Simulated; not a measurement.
# Er4O8Na4, a composed functional: a self-consistent calculation at fixed positions

Program: an electronic-structure code (development build), plane waves with its own PAW datasets. The cell matches entry 1533712 of the Crystallography Open Database, at 0.987 times its volume per atom.

## Input

Lengths are in Å, energies in eV and positions fractional. Keys for the starting density, mixing and convergence are left out.

```yaml
crystal:
  lattice:
    - [4.94117697, 6.54068778, 0.0]
    - [4.94117697, -6.54068778, 0.0]
    - [5.01237477, 0.0, -3.29088172]
  atoms:
    - { symbol: Er, position: [0.317, 0.683, 0.75] }
    - { symbol: Er, position: [0.683, 0.317, 0.25] }
    - { symbol: O, position: [0.291, 0.177, 0.744] }
    - { symbol: O, position: [0.823, 0.709, 0.756] }
    - { symbol: O, position: [0.709, 0.823, 0.256] }
    - { symbol: O, position: [0.177, 0.291, 0.244] }
    - { symbol: Na, position: [0.572, 0.428, 0.75] }
    - { symbol: Na, position: [0.428, 0.572, 0.25] }
    - { symbol: O, position: [0.563, 0.949, 0.692] }
    - { symbol: O, position: [0.051, 0.437, 0.808] }
    - { symbol: O, position: [0.437, 0.051, 0.308] }
    - { symbol: O, position: [0.949, 0.563, 0.192] }
    - { symbol: Er, position: [0.057, 0.943, 0.75] }
    - { symbol: Er, position: [0.943, 0.057, 0.25] }
    - { symbol: Na, position: [0.811, 0.189, 0.75] }
    - { symbol: Na, position: [0.189, 0.811, 0.25] }
kpoints:
  mp_grid: { grid: [4, 4, 6], shift: [0.5, 0.5, 0.5] }
magnetization:
  spin_polarized: false
scf:
  occupations: { method: fermi_dirac }
  lower_state_search: "off"
hamiltonian:
  pseudopotentials: { kind: paw }
  xc:
    exchange: { pbe: { weight: 1.0, kappa: 0.731, mu: 0.2722 } }
    correlation: lda
basis:
  ecutwfc: 420
```

## Result

- Free energy: -59577.3171 eV per cell, -3723.5823 eV per atom (its zero depends on the PAW datasets)
- Energy extrapolated to zero smearing: -59576.3553 eV per cell
- Valence electrons: 172
- k-points at the start of the run: 30
- Spin: not polarised

Electrons near each atom are the smooth valence density's integral over a sphere (radii in Å: Er 1.40, O 0.95, Na 1.40). The spheres may overlap, only waves up to 11 Å⁻¹ are summed, and the values aren't ionic charges.

| Atom | Electrons |
|---|---|
| Er 1 | 20.25 |
| Er 2 | 20.25 |
| O 3 | 5.72 |
| O 4 | 5.72 |
| O 5 | 5.72 |
| O 6 | 5.72 |
| Na 7 | 8.44 |
| Na 8 | 8.44 |
| O 9 | 5.73 |
| O 10 | 5.73 |
| O 11 | 5.73 |
| O 12 | 5.73 |
| Er 13 | 20.20 |
| Er 14 | 20.20 |
| Na 15 | 8.41 |
| Na 16 | 8.41 |

Long-wave Fourier components of the smooth valence density, as its integral over the cell times exp(-iG·r), in electrons:

| h k l | d, Å | Re | Im |
|---|---|---|---|
| 1 -1 0 | 6.541 | 1.83 | 0.00 |
| 0 1 1 | 5.096 | -33.1 | 0.00 |
| 1 0 1 | 5.096 | 33.1 | 0.00 |
| 0 1 0 | 5.010 | 13.6 | 0.00 |
| 1 0 0 | 5.010 | 13.6 | 0.00 |
| 0 2 1 | 3.942 | 1.83 | 0.00 |
| 2 0 1 | 3.942 | -1.83 | 0.00 |
| 1 -2 -1 | 3.425 | -9.48 | 0.00 |
| 2 -1 1 | 3.425 | 9.48 | 0.00 |
| 1 -2 0 | 3.398 | 29.2 | 0.00 |
| 2 -1 0 | 3.398 | 29.2 | 0.00 |
| 2 -2 0 | 3.270 | 3.40 | 0.00 |
| 1 -1 1 | 2.940 | -0.56 | 0.00 |
| 1 -1 -1 | 2.940 | 0.56 | 0.00 |

This state isn't known to be the ground state.
